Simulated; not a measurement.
# Se2Ge2Sc2, a composed functional: a self-consistent calculation at fixed positions

Program: an electronic-structure code (development build), plane waves with its own PAW datasets. The cell is a known structure type with other elements put in, then strained and with its atoms displaced. It was generated, and needn't be a real material.

## Input

Lengths are in Å, energies in eV and positions fractional. Keys for the starting density, mixing and convergence are left out.

```yaml
crystal:
  lattice:
    - [3.625211, 0.040723, 0.042733]
    - [0.040723, 3.707799, 0.029519]
    - [0.094963, 0.065599, 8.361002]
  atoms:
    - { symbol: Se, position: [0.990456, 0.411781, 0.638787] }
    - { symbol: Se, position: [0.509996, 0.063786, 0.393304] }
    - { symbol: Ge, position: [0.993266, 0.993812, 0.993688] }
    - { symbol: Ge, position: [0.522726, 0.498032, 0.022174] }
    - { symbol: Sc, position: [0.99451, 0.546549, 0.266767] }
    - { symbol: Sc, position: [0.47681, 0.881591, 0.734261] }
kpoints:
  mp_grid: { grid: [5, 5, 2], shift: [0.0, 0.0, 0.5] }
magnetization:
  spin_polarized: false
scf:
  occupations: { method: fermi_dirac, width: 0.015 }
  lower_state_search: "off"
hamiltonian:
  pseudopotentials: { kind: paw }
  xc:
    exchange: { pbe: { weight: 1.0, kappa: 0.655, mu: 0.1264 } }
    correlation: pbe
basis:
  ecutwfc: 420
```

## Result

- Free energy: -23555.4426 eV per cell, -3925.9071 eV per atom (its zero depends on the PAW datasets)
- Energy extrapolated to zero smearing: -23555.4403 eV per cell
- Valence electrons: 82
- k-points at the start of the run: 25
- Spin: not polarised

Electrons near each atom are the smooth valence density's integral over a sphere (radii in Å: Se 1.40, Ge 1.40, Sc 1.40). The spheres may overlap, only waves up to 11 Å⁻¹ are summed, and the values aren't ionic charges.

| Atom | Electrons |
|---|---|
| Se 1 | 15.13 |
| Se 2 | 15.08 |
| Ge 3 | 13.11 |
| Ge 4 | 13.16 |
| Sc 5 | 9.61 |
| Sc 6 | 9.66 |

Long-wave Fourier components of the smooth valence density, as its integral over the cell times exp(-iG·r), in electrons:

| h k l | d, Å | Re | Im |
|---|---|---|---|
| 0 0 1 | 8.358 | 2.65 | 0.87 |
| 0 0 2 | 4.179 | 7.20 | -2.25 |
| 0 1 0 | 3.707 | -0.79 | -3.77 |
| 1 0 0 | 3.624 | 0.15 | 2.65 |
| 0 1 1 | 3.408 | -2.67 | 6.39 |
| 0 1 -1 | 3.369 | -0.92 | 8.00 |
| 1 0 1 | 3.353 | 3.13 | 5.29 |
| 1 0 -1 | 3.297 | 0.41 | -3.45 |
| 0 1 2 | 2.795 | 4.25 | 14.0 |
| 0 0 3 | 2.786 | 34.4 | -6.86 |
| 1 0 2 | 2.769 | -3.64 | -12.2 |
| 0 1 -2 | 2.752 | 6.30 | -24.3 |
| 1 0 -2 | 2.707 | -3.80 | 16.6 |
| 1 1 0 | 2.620 | -8.11 | -4.63 |

This state isn't known to be the ground state.
